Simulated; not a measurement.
# Ge2Hf2O8, a composed functional: a self-consistent calculation at fixed positions

Program: an electronic-structure code (development build), plane waves with its own PAW datasets. The cell is strained, with displaced atoms. It was generated, and needn't be a real material.

## Input

Lengths are in Å, energies in eV and positions fractional. Keys for the starting density, mixing and convergence are left out.

```yaml
crystal:
  lattice:
    - [0.021468, 4.779642, 0.006874]
    - [4.808593, 0.021468, 0.011406]
    - [2.402718, 2.393135, -5.124332]
  atoms:
    - { symbol: Ge, position: [0.990492, 0.991588, 0.003486] }
    - { symbol: Ge, position: [0.7439, 0.244057, 0.503841] }
    - { symbol: Hf, position: [0.497011, 0.475484, 0.003331] }
    - { symbol: Hf, position: [0.237964, 0.764664, 0.495191] }
    - { symbol: O, position: [0.251051, 0.351243, 0.841879] }
    - { symbol: O, position: [0.103, 0.157957, 0.323701] }
    - { symbol: O, position: [0.918614, 0.810187, 0.830397] }
    - { symbol: O, position: [0.570466, 0.491928, 0.332892] }
    - { symbol: O, position: [0.507793, 0.889478, 0.670625] }
    - { symbol: O, position: [0.636904, 0.055168, 0.190318] }
    - { symbol: O, position: [0.819673, 0.426395, 0.678225] }
    - { symbol: O, position: [0.207908, 0.737337, 0.169303] }
kpoints:
  mp_grid: { grid: [4, 4, 4], shift: [0.5, 0.5, 0.5] }
magnetization:
  spin_polarized: false
scf:
  occupations: { method: fermi_dirac }
  lower_state_search: "off"
hamiltonian:
  pseudopotentials: { kind: paw }
  xc: { exchange: { rpw86: 0.34, slater: 0.66 }, correlation: pbe }
basis:
  ecutwfc: 420
```

## Result

- Free energy: -43978.2282 eV per cell, -3664.8524 eV per atom (its zero depends on the PAW datasets)
- Energy extrapolated to zero smearing: -43978.2282 eV per cell
- Valence electrons: 128
- k-points at the start of the run: 32
- Spin: not polarised

Electrons near each atom are the smooth valence density's integral over a sphere (radii in Å: Ge 1.40, Hf 1.40, O 0.95). The spheres may overlap, only waves up to 11 Å⁻¹ are summed, and the values aren't ionic charges.

| Atom | Electrons |
|---|---|
| Ge 1 | 14.70 |
| Ge 2 | 15.14 |
| Hf 3 | 24.45 |
| Hf 4 | 24.41 |
| O 5 | 5.80 |
| O 6 | 5.86 |
| O 7 | 5.83 |
| O 8 | 5.84 |
| O 9 | 5.82 |
| O 10 | 5.87 |
| O 11 | 5.83 |
| O 12 | 5.79 |

Long-wave Fourier components of the smooth valence density, as the integral over the cell of the density times exp(-iG·r), in electrons:

| h k l | d, Å | Re | Im |
|---|---|---|---|
| 0 0 1 | 5.133 | 0.13 | -1.50 |
| 0 1 0 | 4.362 | -6.79 | 7.45 |
| 0 1 1 | 4.347 | -11.4 | -12.4 |
| 1 0 0 | 4.338 | -9.65 | -8.98 |
| 1 0 1 | 4.328 | -12.0 | 9.15 |
| 1 1 1 | 3.405 | -1.38 | 2.82 |
| 1 -1 0 | 3.375 | 0.23 | -4.66 |
| 1 1 0 | 2.845 | 50.3 | 3.82 |
| 1 1 2 | 2.830 | 49.4 | 4.24 |
| 1 -1 1 | 2.822 | 51.3 | 1.23 |
| 1 -1 -1 | 2.818 | 49.7 | 1.20 |
| 0 1 -1 | 2.795 | -5.59 | -3.56 |
| 1 0 -1 | 2.786 | -1.40 | 0.73 |
| 0 1 2 | 2.782 | -1.84 | 0.64 |

This state isn't known to be the ground state.
